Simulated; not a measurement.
# Ba2S4Au4, r2SCAN: a self-consistent calculation at fixed positions

Program: an electronic-structure code (development build), plane waves with its own PAW datasets. The cell is a crystal's, with a point defect. It was generated, and needn't be a real material.

## Input

Lengths are in Å, energies in eV and positions fractional. Keys for the starting density, mixing and convergence are left out.

```yaml
crystal:
  lattice:
    - [0.049204, 6.441684, -0.006914]
    - [6.507076, 0.049204, -0.01216]
    - [3.290307, 3.252362, -6.515134]
  atoms:
    - { symbol: Ba, position: [0.301534, 0.60837, 0.799089] }
    - { symbol: Ba, position: [0.654499, 0.405541, 0.251581] }
    - { symbol: S, position: [0.992051, 0.50003, 0.51827] }
    - { symbol: Au, position: [0.478742, 0.981163, 0.020029] }
    - { symbol: Au, position: [0.990511, 0.980218, 0.545103] }
    - { symbol: Au, position: [0.015219, 0.025246, 0.009027] }
    - { symbol: S, position: [0.177747, 0.35794, 0.207432] }
    - { symbol: S, position: [0.370831, 0.163053, 0.745804] }
    - { symbol: Au, position: [0.884465, 0.563461, 0.803978] }
    - { symbol: S, position: [0.606249, 0.871097, 0.246752] }
kpoints:
  mp_grid: { grid: [3, 3, 3], shift: [0.0, 0.0, 0.5] }
magnetization:
  spin_polarized: false
scf:
  occupations: { method: cold, width: 0.015 }
  lower_state_search: "off"
hamiltonian:
  pseudopotentials: { kind: paw }
  xc: r2scan
basis:
  ecutwfc: 500
```

## Result

- Free energy: -68211.4174 eV per cell, -6821.1417 eV per atom (its zero depends on the PAW datasets)
- Energy extrapolated to zero smearing: -68211.4174 eV per cell
- Valence electrons: 120
- k-points at the start of the run: 14
- Spin: not polarised

Electrons near each atom are the smooth valence density's integral over a sphere (radii in Å: Ba 1.40, S 1.32, Au 1.40). The spheres may overlap, only waves up to 11 Å⁻¹ are summed, and the values aren't ionic charges.

| Atom | Electrons |
|---|---|
| Ba 1 | 7.45 |
| Ba 2 | 7.35 |
| S 3 | 5.13 |
| Au 4 | 18.04 |
| Au 5 | 17.74 |
| Au 6 | 17.94 |
| S 7 | 5.25 |
| S 8 | 5.52 |
| Au 9 | 18.06 |
| S 10 | 5.60 |

Long-wave Fourier components of the smooth valence density, as its integral over the cell times exp(-iG·r), in electrons:

| h k l | d, Å | Re | Im |
|---|---|---|---|
| 0 0 1 | 6.506 | 21.6 | 13.0 |
| 0 1 1 | 5.828 | 3.64 | -10.5 |
| 0 1 0 | 5.811 | 20.6 | 3.91 |
| 1 0 1 | 5.777 | -12.9 | 13.8 |
| 1 0 0 | 5.768 | 22.5 | 2.57 |
| 1 1 1 | 4.613 | -17.3 | -16.1 |
| 1 -1 0 | 4.543 | 4.92 | -10.5 |
| 1 1 2 | 3.770 | 22.6 | -11.0 |
| 1 1 0 | 3.756 | -5.00 | -7.00 |
| 1 -1 -1 | 3.727 | -24.7 | 3.14 |
| 1 -1 1 | 3.723 | 1.23 | -2.87 |
| 0 1 2 | 3.615 | 42.6 | -20.4 |
| 0 1 -1 | 3.603 | 18.9 | 8.62 |
| 1 0 2 | 3.601 | 9.58 | -7.61 |

This state isn't known to be the ground state.
